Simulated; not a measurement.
# P, r2SCAN: a self-consistent calculation at fixed positions

Program: an electronic-structure code (development build), plane waves with its own PAW datasets. The system is an isolated atom, molecule or cluster in a periodic box.

## Input

Lengths are in Å, energies in eV and positions fractional. Keys for the starting density, mixing and convergence are left out.

```yaml
crystal:
  lattice:
    - [10.396392, 0.0, 0.0]
    - [0.0, 11.986024, 0.0]
    - [0.0, 0.0, 11.585279]
  atoms:
    - { symbol: P, position: [0.014704, 0.337419, 0.41788] }
kpoints:
  mp_grid: { grid: [1, 1, 1], shift: [0.0, 0.0, 0.0] }
magnetization:
  spin_polarized: false
scf:
  occupations: { method: fermi_dirac, width: 0.0664 }
  lower_state_search: "off"
hamiltonian:
  pseudopotentials: { kind: paw }
  xc: r2scan
basis:
  ecutwfc: 500
```

## Result

- Free energy: -753.5816 eV per cell, -753.5816 eV per atom (its zero depends on the PAW datasets)
- Energy extrapolated to zero smearing: -753.4436 eV per cell
- Valence electrons: 5
- k-points at the start of the run: 1
- Spin: not polarised

Electrons near each atom are the smooth valence density's integral over a sphere (radii in Å: P 1.39). The spheres may overlap, only waves up to 11 Å⁻¹ are summed, and the values aren't ionic charges.

| Atom | Electrons |
|---|---|
| P 1 | 3.68 |

Long-wave Fourier components of the smooth valence density, as its integral over the cell times exp(-iG·r), in electrons:

| h k l | d, Å | Re | Im |
|---|---|---|---|
| 0 1 0 | 11.986 | -2.43 | -3.97 |
| 0 0 1 | 11.585 | -4.02 | -2.28 |
| 1 0 0 | 10.396 | 4.52 | -0.42 |
| 0 1 1 | 8.330 | 0.14 | 4.30 |
| 0 1 -1 | 8.330 | 3.76 | 2.08 |
| 1 1 0 | 7.854 | -2.53 | -3.38 |
| 1 -1 0 | 7.854 | -1.86 | 3.79 |
| 1 0 1 | 7.738 | -3.83 | -1.73 |
| 1 0 -1 | 7.738 | -3.45 | 2.40 |
| 1 1 1 | 6.501 | 0.49 | 3.88 |
| 1 1 -1 | 6.501 | 3.58 | 1.57 |
| 1 -1 1 | 6.501 | 3.23 | -2.20 |
| 1 -1 -1 | 6.501 | -0.23 | -3.91 |
| 0 2 0 | 5.993 | -1.71 | 3.34 |

This state isn't known to be the ground state.
